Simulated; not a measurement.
# PSb7Nb4, PBEsol: a self-consistent calculation at fixed positions

Program: an electronic-structure code (development build), plane waves with its own PAW datasets. The cell is a crystal's, with a point defect. It was generated, and needn't be a real material.

## Input

Lengths are in Å, energies in eV and positions fractional. Keys for the starting density, mixing and convergence are left out.

```yaml
crystal:
  lattice:
    - [0.016522, 7.104428, -0.032813]
    - [5.022492, -1.764462, 0.046653]
    - [-0.977091, 1.806536, -7.0377]
  atoms:
    - { symbol: P, position: [0.056217, 0.248911, 0.970789] }
    - { symbol: Sb, position: [0.558159, 0.237821, 0.970894] }
    - { symbol: Sb, position: [0.434184, 0.762534, 0.047646] }
    - { symbol: Sb, position: [0.923997, 0.738927, 0.012507] }
    - { symbol: Nb, position: [0.41965, 0.383309, 0.704207] }
    - { symbol: Nb, position: [0.916243, 0.391832, 0.701449] }
    - { symbol: Nb, position: [0.072195, 0.604876, 0.317866] }
    - { symbol: Nb, position: [0.583987, 0.60152, 0.302765] }
    - { symbol: Sb, position: [0.305851, 0.796135, 0.59908] }
    - { symbol: Sb, position: [0.792368, 0.786331, 0.609263] }
    - { symbol: Sb, position: [0.187435, 0.173407, 0.391626] }
    - { symbol: Sb, position: [0.700097, 0.220124, 0.405402] }
kpoints:
  mp_grid: { grid: [3, 4, 3], shift: [0.5, 0.0, 0.0] }
magnetization:
  spin_polarized: true
scf:
  occupations: { method: cold, width: 0.0275 }
hamiltonian:
  pseudopotentials: { kind: paw }
  xc: pbesol
basis:
  ecutwfc: 420
```

## Result

- Free energy: -63581.1462 eV per cell, -5298.4289 eV per atom (its zero depends on the PAW datasets)
- Energy extrapolated to zero smearing: -63581.1465 eV per cell
- Valence electrons: 162
- k-points at the start of the run: 19
- Spin: collinear, with every site's spin moment under 0.01 μB

Electrons near each atom are the smooth valence density's integral over a sphere (radii in Å: P 1.39, Sb 1.40, Nb 1.40). The spheres may overlap, only waves up to 11 Å⁻¹ are summed, and the values aren't ionic charges.

| Atom | Electrons |
|---|---|
| P 1 | 4.37 |
| Sb 2 | 13.43 |
| Sb 3 | 13.37 |
| Sb 4 | 13.28 |
| Nb 5 | 11.40 |
| Nb 6 | 11.50 |
| Nb 7 | 11.44 |
| Nb 8 | 11.49 |
| Sb 9 | 13.32 |
| Sb 10 | 13.36 |
| Sb 11 | 13.26 |
| Sb 12 | 13.38 |

Long-wave Fourier components of the smooth valence density, as its integral over the cell times exp(-iG·r), in electrons:

| h k l | d, Å | Re | Im |
|---|---|---|---|
| 0 0 1 | 7.022 | -14.4 | -0.78 |
| 1 0 0 | 6.580 | -8.67 | 5.71 |
| 1 0 1 | 5.349 | -10.9 | 2.97 |
| 0 1 0 | 4.973 | -16.3 | 8.38 |
| 1 -1 0 | 4.676 | -4.68 | -11.8 |
| 1 -1 1 | 4.506 | -0.56 | -6.01 |
| 1 0 -1 | 4.394 | -5.91 | 3.62 |
| 0 1 -1 | 4.370 | -2.90 | 7.70 |
| 0 1 1 | 3.805 | 2.29 | 5.93 |
| 0 0 2 | 3.511 | 15.9 | -0.98 |
| 1 1 0 | 3.507 | 1.13 | 2.24 |
| 1 -1 -1 | 3.475 | -3.93 | -5.11 |
| 1 0 2 | 3.383 | -6.78 | 6.95 |
| 2 -1 1 | 3.291 | 5.04 | -5.68 |

This state isn't known to be the ground state.
